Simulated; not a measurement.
# Pd3Tm, PBEsol: a self-consistent calculation at fixed positions

Program: an electronic-structure code (development build), plane waves with its own PAW datasets. The cell matches entry 1537931 of the Crystallography Open Database, at 0.977 times its volume per atom.

## Input

Lengths are in Å, energies in eV and positions fractional. Keys for the starting density, mixing and convergence are left out.

```yaml
crystal:
  lattice:
    - [4.012763, 0.0, 0.0]
    - [0.0, 4.012763, 0.0]
    - [0.0, 0.0, 4.012763]
  atoms:
    - { symbol: Pd, position: [0.0, 0.5, 0.5] }
    - { symbol: Pd, position: [0.5, 0.0, 0.5] }
    - { symbol: Pd, position: [0.5, 0.5, 0.0] }
    - { symbol: Tm, position: [0.0, 0.0, 0.0] }
kpoints:
  mp_grid: { grid: [5, 5, 5], shift: [0.5, 0.5, 0.5] }
magnetization:
  spin_polarized: false
scf:
  occupations: { method: gaussian, width: 0.1921 }
  lower_state_search: "off"
hamiltonian:
  pseudopotentials: { kind: paw }
  xc: pbesol
basis:
  ecutwfc: 420
```

## Result

- Free energy: -33517.8952 eV per cell, -8379.4738 eV per atom (its zero depends on the PAW datasets)
- Energy extrapolated to zero smearing: -33517.7272 eV per cell
- Valence electrons: 77
- k-points at the start of the run: 10
- Spin: not polarised

Electrons near each atom are the smooth valence density's integral over a sphere (radii in Å: Pd 1.40, Tm 1.40). The spheres may overlap, only waves up to 11 Å⁻¹ are summed, and the values aren't ionic charges.

| Atom | Electrons |
|---|---|
| Pd 1 | 17.39 |
| Pd 2 | 17.39 |
| Pd 3 | 17.39 |
| Tm 4 | 21.11 |

Long-wave Fourier components of the smooth valence density, as its integral over the cell times exp(-iG·r), in electrons:

| h k l | d, Å | Re | Im |
|---|---|---|---|
| 0 0 1 | 4.013 | 4.16 | 0.00 |
| 0 1 0 | 4.013 | 4.16 | 0.00 |
| 1 0 0 | 4.013 | 4.16 | 0.00 |
| 0 1 1 | 2.837 | 4.10 | 0.00 |
| 0 1 -1 | 2.837 | 4.10 | 0.00 |
| 1 0 1 | 2.837 | 4.10 | 0.00 |
| 1 0 -1 | 2.837 | 4.10 | 0.00 |
| 1 1 0 | 2.837 | 4.10 | 0.00 |
| 1 -1 0 | 2.837 | 4.10 | 0.00 |
| 1 1 1 | 2.317 | 40.2 | 0.00 |
| 1 1 -1 | 2.317 | 40.2 | 0.00 |
| 1 -1 1 | 2.317 | 40.2 | 0.00 |
| 1 -1 -1 | 2.317 | 40.2 | 0.00 |
| 0 0 2 | 2.006 | 33.9 | 0.00 |

This state isn't known to be the ground state.
